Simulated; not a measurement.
# NO3H3, revPBE: a self-consistent calculation at fixed positions

Program: an electronic-structure code (development build), plane waves with its own PAW datasets. The system is an isolated atom, molecule or cluster in a periodic box.

## Input

Lengths are in Å, energies in eV and positions fractional. Keys for the starting density, mixing and convergence are left out.

```yaml
crystal:
  lattice:
    - [11.654656, 0.0, 0.0]
    - [0.0, 11.654656, 0.0]
    - [0.0, 0.0, 11.654656]
  atoms:
    - { symbol: "N", position: [0.5, 0.5, 0.5] }
    - { symbol: O, position: [0.604398845, 0.5, 0.542888801] }
    - { symbol: H, position: [0.608246617, 0.5, 0.626099156] }
    - { symbol: O, position: [0.447800577, 0.590412052, 0.542888801] }
    - { symbol: H, position: [0.445876691, 0.59374432, 0.626099156] }
    - { symbol: O, position: [0.447800577, 0.409587948, 0.542888801] }
    - { symbol: H, position: [0.445876691, 0.40625568, 0.626099156] }
kpoints:
  mp_grid: { grid: [1, 1, 1], shift: [0.0, 0.0, 0.0] }
magnetization:
  spin_polarized: false
scf:
  occupations: { method: gaussian, width: 0.0327 }
  lower_state_search: "off"
hamiltonian:
  pseudopotentials: { kind: paw }
  xc: revpbe
basis:
  ecutwfc: 420
```

## Result

- Free energy: -2133.2081 eV per cell, -304.7440 eV per atom (its zero depends on the PAW datasets)
- Energy extrapolated to zero smearing: -2133.2081 eV per cell
- Valence electrons: 26
- k-points at the start of the run: 1
- Spin: not polarised

Electrons near each atom are the smooth valence density's integral over a sphere (radii in Å: N 1.02, O 0.95, H 0.66). The spheres may overlap, only waves up to 11 Å⁻¹ are summed, and the values aren't ionic charges.

| Atom | Electrons |
|---|---|
| N 1 | 6.28 |
| O 2 | 6.11 |
| H 3 | 1.05 |
| O 4 | 6.11 |
| H 5 | 1.05 |
| O 6 | 6.11 |
| H 7 | 1.05 |

Long-wave Fourier components of the smooth valence density, as its integral over the cell times exp(-iG·r), in electrons:

| h k l | d, Å | Re | Im |
|---|---|---|---|
| 0 0 1 | 11.655 | -24.0 | 6.39 |
| 0 1 0 | 11.655 | -23.1 | 0.00 |
| 1 0 0 | 11.655 | -23.1 | -0.24 |
| 0 1 1 | 8.241 | 21.4 | -5.56 |
| 0 1 -1 | 8.241 | 21.4 | 5.56 |
| 1 0 1 | 8.241 | 21.4 | -5.34 |
| 1 0 -1 | 8.241 | 21.3 | 5.78 |
| 1 1 0 | 8.241 | 20.5 | -0.45 |
| 1 -1 0 | 8.241 | 20.5 | -0.45 |
| 1 1 1 | 6.729 | -18.8 | 5.22 |
| 1 1 -1 | 6.729 | -19.1 | -4.39 |
| 1 -1 1 | 6.729 | -18.8 | 5.22 |
| 1 -1 -1 | 6.729 | -19.1 | -4.39 |
| 0 0 2 | 5.827 | 19.0 | -10.7 |

This state isn't known to be the ground state.
